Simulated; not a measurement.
# As2V2, PBE with spin-orbit coupling: a self-consistent calculation at fixed positions

Program: an electronic-structure code (development build), plane waves with its own PAW datasets. The cell is a known structure type with other elements put in, at an estimated volume. It was generated, and needn't be a real material.

## Input

Lengths are in Å, energies in eV and positions fractional. Keys for the starting density, mixing and convergence are left out.

```yaml
crystal:
  lattice:
    - [1.92346903, 3.33154138, 0.0]
    - [-1.92346903, 3.33154138, 0.0]
    - [0.0, 0.0, 5.41092324]
  atoms:
    - { symbol: As, position: [0.3333, 0.3334, 0.25] }
    - { symbol: As, position: [0.6666, 0.6667, 0.75] }
    - { symbol: V, position: [0.0, 0.0, 0.0], spin: 2, spin_axis: [0.5, 0.86603, 0.0] }
    - { symbol: V, position: [0.0, 0.0, 0.5], spin: 2, spin_axis: [0.5, 0.86603, 0.0] }
kpoints:
  mp_grid: { grid: [5, 5, 4], shift: [0.0, 0.0, 0.5] }
magnetization:
  noncollinear: true
  spin_orbit: true
scf:
  occupations: { method: fermi_dirac }
hamiltonian:
  pseudopotentials: { kind: paw_fr }
  xc: pbe
basis:
  ecutwfc: 420
```

## Result

- Free energy: -15538.9468 eV per cell, -3884.7367 eV per atom (its zero depends on the PAW datasets)
- Energy extrapolated to zero smearing: -15538.8783 eV per cell
- Valence electrons: 56
- k-points at the start of the run: 52
- Spin: spinor wavefunctions
- Total spin moment of the cell: about (1.0, 1.7, 0.0) μB

Electrons near each atom are the smooth valence density's integral over a sphere (radii in Å: As 1.40, V 1.40). The spheres may overlap, only waves up to 11 Å⁻¹ are summed, and the values aren't ionic charges. The spin moments are the program's own, under a smooth weight round each atom that overlaps its neighbours', so an atom can show some of a neighbour's spin and they needn't add up to the total.

| Atom | Electrons | Spin moment (x, y, z), μB |
|---|---|---|
| As 1 | 14.25 | -0.01, -0.02, 0.00 |
| As 2 | 14.25 | -0.01, -0.02, 0.00 |
| V 3 | 12.25 | 0.43, 0.74, 0.73 |
| V 4 | 12.25 | 0.43, 0.74, -0.73 |

Long-wave Fourier components of the smooth valence density, as the integral over the cell of the density times exp(-iG·r), in electrons:

| h k l | d, Å | Re | Im |
|---|---|---|---|
| 1 0 0 | 3.332 | 7.17 | 0.00 |
| 0 1 0 | 3.332 | 7.17 | 0.00 |
| 1 1 0 | 3.332 | 7.18 | 0.00 |
| 0 1 1 | 2.837 | -16.7 | 0.01 |
| 0 1 -1 | 2.837 | 16.7 | -0.01 |
| 1 0 1 | 2.837 | -16.7 | -0.01 |
| 1 0 -1 | 2.837 | 16.7 | 0.01 |
| 1 1 1 | 2.837 | 16.7 | 0.00 |
| 1 1 -1 | 2.837 | -16.7 | 0.00 |
| 0 0 2 | 2.705 | -3.52 | 0.00 |
| 0 1 2 | 2.100 | 19.5 | 0.00 |
| 0 1 -2 | 2.100 | 19.5 | 0.00 |
| 1 0 2 | 2.100 | 19.5 | 0.00 |
| 1 0 -2 | 2.100 | 19.5 | 0.00 |

This state isn't known to be the ground state.
